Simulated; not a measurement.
# O8Te2Se2, PBE: a self-consistent calculation at fixed positions

Program: an electronic-structure code (development build), plane waves with its own PAW datasets. The cell is strained, with displaced atoms. It was generated, and needn't be a real material.

## Input

Lengths are in Å, energies in eV and positions fractional. Keys for the starting density, mixing and convergence are left out.

```yaml
crystal:
  lattice:
    - [4.441773, 0.026704, 0.037174]
    - [-0.043599, 6.662756, 0.04847]
    - [-2.141466, -3.30401, 6.256917]
  atoms:
    - { symbol: O, position: [0.384914, 0.784318, 0.201514] }
    - { symbol: Te, position: [0.364042, 0.092297, 0.22786] }
    - { symbol: O, position: [0.847016, 0.227481, 0.495653] }
    - { symbol: O, position: [0.70346, 0.05418, 0.087078] }
    - { symbol: O, position: [0.372173, 0.452577, 0.252577] }
    - { symbol: O, position: [0.82965, 0.758875, 0.501201] }
    - { symbol: Se, position: [0.947797, 0.392589, 0.785807] }
    - { symbol: Te, position: [0.64701, 0.888818, 0.794947] }
    - { symbol: O, position: [0.105384, 0.98067, 0.915365] }
    - { symbol: O, position: [0.607962, 0.540676, 0.772462] }
    - { symbol: O, position: [0.628889, 0.204312, 0.779014] }
    - { symbol: Se, position: [0.617338, 0.623321, 0.236351] }
kpoints:
  mp_grid: { grid: [4, 3, 3], shift: [0.0, 0.5, 0.5] }
magnetization:
  spin_polarized: false
scf:
  occupations: { method: fermi_dirac }
  lower_state_search: "off"
hamiltonian:
  pseudopotentials: { kind: paw }
  xc: pbe
basis:
  ecutwfc: 420
```

## Result

- Free energy: -29425.0027 eV per cell, -2452.0836 eV per atom (its zero depends on the PAW datasets)
- Energy extrapolated to zero smearing: -29425.0026 eV per cell
- Valence electrons: 112
- k-points at the start of the run: 19
- Spin: not polarised

Electrons near each atom are the smooth valence density's integral over a sphere (radii in Å: O 0.95, Te 1.40, Se 1.40). The spheres may overlap, only waves up to 11 Å⁻¹ are summed, and the values aren't ionic charges.

| Atom | Electrons |
|---|---|
| O 1 | 6.07 |
| Te 2 | 14.11 |
| O 3 | 5.59 |
| O 4 | 5.79 |
| O 5 | 5.81 |
| O 6 | 5.73 |
| Se 7 | 15.57 |
| Te 8 | 14.36 |
| O 9 | 5.74 |
| O 10 | 5.63 |
| O 11 | 5.62 |
| Se 12 | 17.65 |

Long-wave Fourier components of the smooth valence density, as the integral over the cell of the density times exp(-iG·r), in electrons:

| h k l | d, Å | Re | Im |
|---|---|---|---|
| 0 0 1 | 6.299 | 11.7 | -0.75 |
| 0 1 0 | 5.923 | 4.30 | 1.00 |
| 0 1 -1 | 5.856 | 0.51 | 1.36 |
| 1 0 0 | 4.212 | -18.9 | 23.5 |
| 1 0 -1 | 4.166 | 15.7 | -28.1 |
| 1 -1 0 | 3.697 | 1.80 | 7.29 |
| 1 1 -1 | 3.694 | 2.94 | 1.45 |
| 0 1 1 | 3.575 | 16.0 | -1.03 |
| 0 1 -2 | 3.531 | 11.7 | 0.66 |
| 0 2 -1 | 3.331 | 49.7 | 1.25 |
| 1 1 0 | 3.218 | -10.3 | -17.9 |
| 1 -1 1 | 3.198 | -12.6 | -14.9 |
| 1 -1 -1 | 3.178 | 6.44 | 18.0 |
| 1 1 -2 | 3.156 | 11.2 | 21.4 |

This state isn't known to be the ground state.
